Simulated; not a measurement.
# Ba2BiYO6, BLYP: a self-consistent calculation at fixed positions

Program: an electronic-structure code (development build), plane waves with its own PAW datasets. The cell matches entry 2002487 of the Crystallography Open Database, at 1.043 times its volume per atom.

## Input

Lengths are in Å, energies in eV and positions fractional. Keys for the starting density, mixing and convergence are left out.

```yaml
crystal:
  lattice:
    - [0.0, 4.344821, 4.344821]
    - [4.344821, 0.0, 4.344821]
    - [4.344821, 4.344821, 0.0]
  atoms:
    - { symbol: Ba, position: [0.25, 0.25, 0.25] }
    - { symbol: Ba, position: [0.75, 0.75, 0.75] }
    - { symbol: Bi, position: [0.0, 0.0, 0.0] }
    - { symbol: "Y", position: [0.5, 0.5, 0.5] }
    - { symbol: O, position: [0.754, 0.246, 0.246] }
    - { symbol: O, position: [0.246, 0.754, 0.246] }
    - { symbol: O, position: [0.246, 0.754, 0.754] }
    - { symbol: O, position: [0.754, 0.246, 0.754] }
    - { symbol: O, position: [0.246, 0.246, 0.754] }
    - { symbol: O, position: [0.754, 0.754, 0.246] }
kpoints:
  mp_grid: { grid: [4, 4, 4], shift: [0.0, 0.0, 0.0] }
magnetization:
  spin_polarized: false
scf:
  occupations: { method: fermi_dirac }
  lower_state_search: "off"
hamiltonian:
  pseudopotentials: { kind: paw }
  xc: blyp
basis:
  ecutwfc: 420
```

## Result

- Free energy: -31649.1271 eV per cell, -3164.9127 eV per atom (its zero depends on the PAW datasets)
- Energy extrapolated to zero smearing: -31649.1270 eV per cell
- Valence electrons: 82
- k-points at the start of the run: 8
- Spin: not polarised

Electrons near each atom are the smooth valence density's integral over a sphere (radii in Å: Ba 1.40, Bi 1.40, Y 1.40, O 0.95). The spheres may overlap, only waves up to 11 Å⁻¹ are summed, and the values aren't ionic charges.

| Atom | Electrons |
|---|---|
| Ba 1 | 7.32 |
| Ba 2 | 7.32 |
| Bi 3 | 13.04 |
| Y 4 | 9.19 |
| O 5 | 5.67 |
| O 6 | 5.67 |
| O 7 | 5.67 |
| O 8 | 5.67 |
| O 9 | 5.67 |
| O 10 | 5.67 |

Long-wave Fourier components of the smooth valence density, as its integral over the cell times exp(-iG·r), in electrons:

| h k l | d, Å | Re | Im |
|---|---|---|---|
| 0 0 1 | 5.017 | 4.15 | 0.00 |
| 0 1 0 | 5.017 | 4.15 | 0.00 |
| 1 0 0 | 5.017 | 4.15 | 0.00 |
| 1 1 1 | 5.017 | 4.15 | 0.00 |
| 0 1 1 | 4.345 | 17.2 | 0.00 |
| 1 0 1 | 4.345 | 17.2 | 0.00 |
| 1 1 0 | 4.345 | 17.2 | 0.00 |
| 0 1 -1 | 3.072 | 11.3 | 0.00 |
| 1 0 -1 | 3.072 | 11.3 | 0.00 |
| 1 1 2 | 3.072 | 11.3 | 0.00 |
| 1 2 1 | 3.072 | 11.3 | 0.00 |
| 1 -1 0 | 3.072 | 11.3 | 0.00 |
| 2 1 1 | 3.072 | 11.3 | 0.00 |
| 0 1 2 | 2.620 | 2.01 | 0.00 |

This state isn't known to be the ground state.
